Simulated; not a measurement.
# O6CoReSr2, PBE: a self-consistent calculation at fixed positions

Program: an electronic-structure code (development build), plane waves with its own PAW datasets. The cell is a slab in vacuum. It was generated, and needn't be a real material.

## Input

Lengths are in Å, energies in eV and positions fractional. Keys for the starting density, mixing and convergence are left out.

```yaml
crystal:
  lattice:
    - [5.662425, 0.0, 0.0]
    - [2.840067, 4.854538, 0.0]
    - [0.0, 0.0, 20.62868556]
  atoms:
    - { symbol: O, position: [0.087214, 0.994021, 0.52661505] }
    - { symbol: O, position: [0.537672, 0.031075, 0.54107638] }
    - { symbol: O, position: [0.643041, 0.712507, 0.42630167] }
    - { symbol: O, position: [0.199507, 0.667975, 0.41204758] }
    - { symbol: Co, position: [0.874747, 0.834342, 0.4786824] }
    - { symbol: Re, position: [0.20361, 0.164295, 0.58795242] }
    - { symbol: Sr, position: [0.203449, 0.203814, 0.42361438] }
    - { symbol: Sr, position: [0.542892, 0.490434, 0.53019937] }
    - { symbol: O, position: [0.035168, 0.487118, 0.5270734] }
    - { symbol: O, position: [0.687389, 0.212677, 0.41764] }
kpoints:
  mp_grid: { grid: [4, 4, 1], shift: [0.0, 0.5, 0.0] }
magnetization:
  spin_polarized: false
scf:
  occupations: { method: cold, width: 0.0883 }
  lower_state_search: "off"
hamiltonian:
  pseudopotentials: { kind: paw }
  xc: pbe
efield:
  axis: 3
  dipole_correction: true
basis:
  ecutwfc: 420
```

## Result

- Free energy: -26479.9066 eV per cell, -2647.9907 eV per atom (its zero depends on the PAW datasets)
- Energy extrapolated to zero smearing: -26479.9061 eV per cell
- Valence electrons: 88
- k-points at the start of the run: 8
- Spin: not polarised

Electrons near each atom are the smooth valence density's integral over a sphere (radii in Å: O 0.95, Co 1.39, Re 1.40, Sr 1.40). The spheres may overlap, only waves up to 11 Å⁻¹ are summed, and the values aren't ionic charges.

| Atom | Electrons |
|---|---|
| O 1 | 5.65 |
| O 2 | 5.63 |
| O 3 | 5.40 |
| O 4 | 5.36 |
| Co 5 | 16.63 |
| Re 6 | 13.81 |
| Sr 7 | 7.99 |
| Sr 8 | 8.01 |
| O 9 | 5.62 |
| O 10 | 5.35 |

Long-wave Fourier components of the smooth valence density, as its integral over the cell times exp(-iG·r), in electrons:

| h k l | d, Å | Re | Im |
|---|---|---|---|
| 0 0 1 | 20.629 | -80.7 | -2.49 |
| 0 0 2 | 10.314 | 61.2 | 4.35 |
| 0 0 3 | 6.876 | -36.1 | -4.78 |
| 0 0 4 | 5.157 | 12.6 | 3.20 |
| 1 1 0 | 4.895 | -11.4 | 3.90 |
| 1 0 0 | 4.888 | 9.92 | -3.89 |
| 0 1 0 | 4.854 | 11.1 | -0.59 |
| 1 1 1 | 4.763 | 16.6 | -8.63 |
| 1 1 -1 | 4.763 | 3.74 | -1.19 |
| 1 0 1 | 4.756 | -3.72 | 2.12 |
| 1 0 -1 | 4.756 | -15.4 | 1.62 |
| 0 1 1 | 4.726 | -3.70 | 1.63 |
| 0 1 -1 | 4.726 | -16.6 | -3.69 |
| 1 1 2 | 4.422 | -17.8 | 13.3 |

This state isn't known to be the ground state.
